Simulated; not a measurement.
# CsBr, r2SCAN with spin-orbit coupling: a self-consistent calculation at fixed positions

Program: an electronic-structure code (development build), plane waves with its own PAW datasets. The cell is a known structure type with other elements put in, then strained and with its atoms displaced. It was generated, and needn't be a real material.

## Input

Lengths are in Å, energies in eV and positions fractional. Keys for the starting density, mixing and convergence are left out.

```yaml
crystal:
  lattice:
    - [-0.034276, 3.494875, 3.33822]
    - [3.233783, 0.108594, 3.19535]
    - [3.342722, 3.460944, -0.000346]
  atoms:
    - { symbol: Cs, position: [0.983941, 0.001478, 0.975466] }
    - { symbol: Br, position: [0.544791, 0.478206, 0.492538] }
kpoints:
  mp_grid: { grid: [5, 5, 5], shift: [0.5, 0.5, 0.0] }
magnetization:
  noncollinear: true
  spin_orbit: true
scf:
  occupations: { method: cold, width: 0.0293 }
hamiltonian:
  pseudopotentials: { kind: paw_fr }
  xc: r2scan
basis:
  ecutwfc: 500
```

## Result

- Free energy: -8466.0242 eV per cell, -4233.0121 eV per atom (its zero depends on the PAW datasets)
- Energy extrapolated to zero smearing: -8466.0242 eV per cell
- Valence electrons: 16
- k-points at the start of the run: 63
- Spin: spinor wavefunctions, with every site's spin moment under 0.01 μB

Electrons near each atom are the smooth valence density's integral over a sphere (radii in Å: Cs 1.40, Br 1.40). The spheres may overlap, only waves up to 11 Å⁻¹ are summed, and the values aren't ionic charges.

| Atom | Electrons |
|---|---|
| Cs 1 | 6.75 |
| Br 2 | 6.20 |

Long-wave Fourier components of the smooth valence density, as its integral over the cell times exp(-iG·r), in electrons:

| h k l | d, Å | Re | Im |
|---|---|---|---|
| 1 0 0 | 3.928 | 0.42 | 1.66 |
| 0 0 1 | 3.874 | 0.21 | 0.50 |
| 1 1 1 | 3.868 | 0.15 | 1.50 |
| 0 1 0 | 3.706 | 0.27 | -0.59 |
| 1 0 1 | 3.421 | 7.25 | 0.10 |
| 0 1 1 | 3.302 | 6.98 | 1.16 |
| 1 1 0 | 3.262 | 6.88 | -0.18 |
| 2 1 1 | 2.414 | 3.11 | -0.07 |
| 1 1 2 | 2.404 | 3.15 | 0.54 |
| 1 0 -1 | 2.374 | 3.05 | -0.60 |
| 1 -1 0 | 2.348 | 2.87 | -0.47 |
| 0 1 -1 | 2.311 | 2.81 | -0.10 |
| 1 2 1 | 2.271 | 2.60 | 0.35 |
| 2 1 2 | 2.077 | -0.14 | 0.71 |

This state isn't known to be the ground state.
